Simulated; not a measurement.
# Ag2Ge2Ca, r2SCAN: a self-consistent calculation at fixed positions

Program: an electronic-structure code (development build), plane waves with its own PAW datasets. The cell is strained, with displaced atoms. It was generated, and needn't be a real material.

## Input

Lengths are in Å, energies in eV and positions fractional. Keys for the starting density, mixing and convergence are left out.

```yaml
crystal:
  lattice:
    - [-0.000237, 4.197482, -0.000142]
    - [4.197421, -0.000237, -0.000152]
    - [2.098784, 2.098802, -5.297357]
  atoms:
    - { symbol: Ag, position: [0.742029, 0.231765, 0.498385] }
    - { symbol: Ag, position: [0.24932, 0.75459, 0.502568] }
    - { symbol: Ge, position: [0.397754, 0.4, 0.245192] }
    - { symbol: Ge, position: [0.623918, 0.608312, 0.768758] }
    - { symbol: Ca, position: [0.99421, 0.015618, 0.999442] }
kpoints:
  mp_grid: { grid: [5, 5, 4], shift: [0.5, 0.5, 0.0] }
magnetization:
  spin_polarized: false
scf:
  occupations: { method: gaussian, width: 0.0156 }
  lower_state_search: "off"
hamiltonian:
  pseudopotentials: { kind: paw }
  xc: r2scan
basis:
  ecutwfc: 500
```

## Result

- Free energy: -25636.4894 eV per cell, -5127.2979 eV per atom (its zero depends on the PAW datasets)
- Energy extrapolated to zero smearing: -25636.4892 eV per cell
- Valence electrons: 76
- k-points at the start of the run: 51
- Spin: not polarised

Electrons near each atom are the smooth valence density's integral over a sphere (radii in Å: Ag 1.40, Ge 1.40, Ca 1.40). The spheres may overlap, only waves up to 11 Å⁻¹ are summed, and the values aren't ionic charges.

| Atom | Electrons |
|---|---|
| Ag 1 | 18.43 |
| Ag 2 | 18.45 |
| Ge 3 | 13.28 |
| Ge 4 | 13.22 |
| Ca 5 | 8.43 |

Long-wave Fourier components of the smooth valence density, as its integral over the cell times exp(-iG·r), in electrons:

| h k l | d, Å | Re | Im |
|---|---|---|---|
| 0 0 1 | 5.297 | -23.2 | 0.05 |
| 1 0 1 | 3.902 | -7.70 | 2.04 |
| 0 1 1 | 3.902 | -10.5 | 0.28 |
| 1 0 0 | 3.902 | -10.6 | 1.37 |
| 0 1 0 | 3.902 | -8.70 | -0.12 |
| 1 -1 0 | 2.968 | -0.41 | 0.33 |
| 1 1 1 | 2.968 | -0.50 | -4.63 |
| 1 0 2 | 2.702 | 15.6 | -1.64 |
| 0 1 2 | 2.702 | 19.9 | -1.81 |
| 1 0 -1 | 2.702 | 16.1 | -0.09 |
| 0 1 -1 | 2.702 | 13.6 | -0.40 |
| 0 0 2 | 2.649 | 10.0 | 1.47 |
| 1 -1 -1 | 2.589 | 27.5 | 0.35 |
| 1 -1 1 | 2.589 | 29.5 | 0.06 |

This state isn't known to be the ground state.
